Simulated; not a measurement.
# AgPt3V2Zn6, RPBE +U: a self-consistent calculation at fixed positions

Program: an electronic-structure code (development build), plane waves with its own PAW datasets. The cell is a stack of two films. It was generated, and needn't be a real material.

## Input

Lengths are in Å, energies in eV and positions fractional. Keys for the starting density, mixing and convergence are left out.

```yaml
crystal:
  lattice:
    - [4.034713, 0.003634, -0.030657]
    - [0.003634, 3.977955, 0.051649]
    - [-0.095809, 0.161414, 11.962575]
  atoms:
    - { symbol: Ag, position: [0.677847, 0.526393, 0.098484] }
    - { symbol: Pt, position: [0.668336, 0.06785, 0.23915] }
    - { symbol: Pt, position: [0.201079, 0.555334, 0.261201] }
    - { symbol: Pt, position: [0.158566, 0.975028, 0.080253] }
    - { symbol: V, position: [0.720722, 0.08826, 0.584468], spin: 2.0 }
    - { symbol: V, position: [0.676719, 0.111997, 0.90154], spin: -2.0 }
    - { symbol: Zn, position: [0.179786, 0.179218, 0.443625] }
    - { symbol: Zn, position: [0.124068, 0.079675, 0.748296] }
    - { symbol: Zn, position: [0.156376, 0.623653, 0.58209] }
    - { symbol: Zn, position: [0.231511, 0.632027, 0.904297] }
    - { symbol: Zn, position: [0.682204, 0.604899, 0.450901] }
    - { symbol: Zn, position: [0.707125, 0.699527, 0.753332] }
kpoints:
  mp_grid: { grid: [5, 5, 2], shift: [0.0, 0.0, 0.5] }
magnetization:
  spin_polarized: true
scf:
  occupations: { method: fermi_dirac, width: 0.0345 }
hamiltonian:
  pseudopotentials: { kind: paw }
  xc: rpbe
  hubbard:
    projectors: all-electron-ortho-atomic
    sites: [{ species: V, l: d, u_eff: 4.33 }]
basis:
  ecutwfc: 420
```

## Result

- Free energy: -70980.9914 eV per cell, -5915.0826 eV per atom (its zero depends on the PAW datasets)
- Energy extrapolated to zero smearing: -70980.9805 eV per cell
- Valence electrons: 171
- k-points at the start of the run: 25
- Spin: collinear
- Total spin moment of the cell: about 0.2 μB

Electrons near each atom are the smooth valence density's integral over a sphere (radii in Å: Ag 1.40, Pt 1.40, V 1.40, Zn 1.40). The spheres may overlap, only waves up to 11 Å⁻¹ are summed, and the values aren't ionic charges. The spin moments are the program's own, from other spheres that don't overlap.

| Atom | Electrons | Spin moment, μB |
|---|---|---|
| Ag 1 | 18.33 | -0.02 |
| Pt 2 | 16.96 | 0.03 |
| Pt 3 | 16.92 | -0.01 |
| Pt 4 | 16.98 | -0.02 |
| V 5 | 12.31 | 2.82 |
| V 6 | 12.00 | -2.66 |
| Zn 7 | 11.36 | 0.02 |
| Zn 8 | 11.47 | 0.00 |
| Zn 9 | 11.45 | -0.01 |
| Zn 10 | 11.33 | 0.00 |
| Zn 11 | 11.35 | 0.03 |
| Zn 12 | 11.50 | 0.00 |

Long-wave Fourier components of the smooth valence density, as its integral over the cell times exp(-iG·r), in electrons:

| h k l | d, Å | Re | Im |
|---|---|---|---|
| 0 0 1 | 11.958 | 7.15 | -12.1 |
| 0 0 2 | 5.979 | -3.05 | -14.2 |
| 1 0 0 | 4.034 | 2.95 | 4.75 |
| 0 0 3 | 3.986 | -19.0 | 1.68 |
| 0 1 0 | 3.977 | 2.79 | 7.54 |
| 1 0 -1 | 3.841 | -3.26 | -5.88 |
| 1 0 1 | 3.805 | -7.85 | 7.24 |
| 0 1 1 | 3.804 | -1.40 | 15.4 |
| 0 1 -1 | 3.744 | 9.04 | -5.12 |
| 1 0 -2 | 3.369 | -7.72 | 1.87 |
| 0 1 2 | 3.353 | -0.46 | -4.54 |
| 1 0 2 | 3.320 | 8.64 | -6.34 |
| 0 1 -2 | 3.272 | -9.65 | 0.67 |
| 0 0 4 | 2.990 | 5.99 | -5.73 |

This state isn't known to be the ground state.
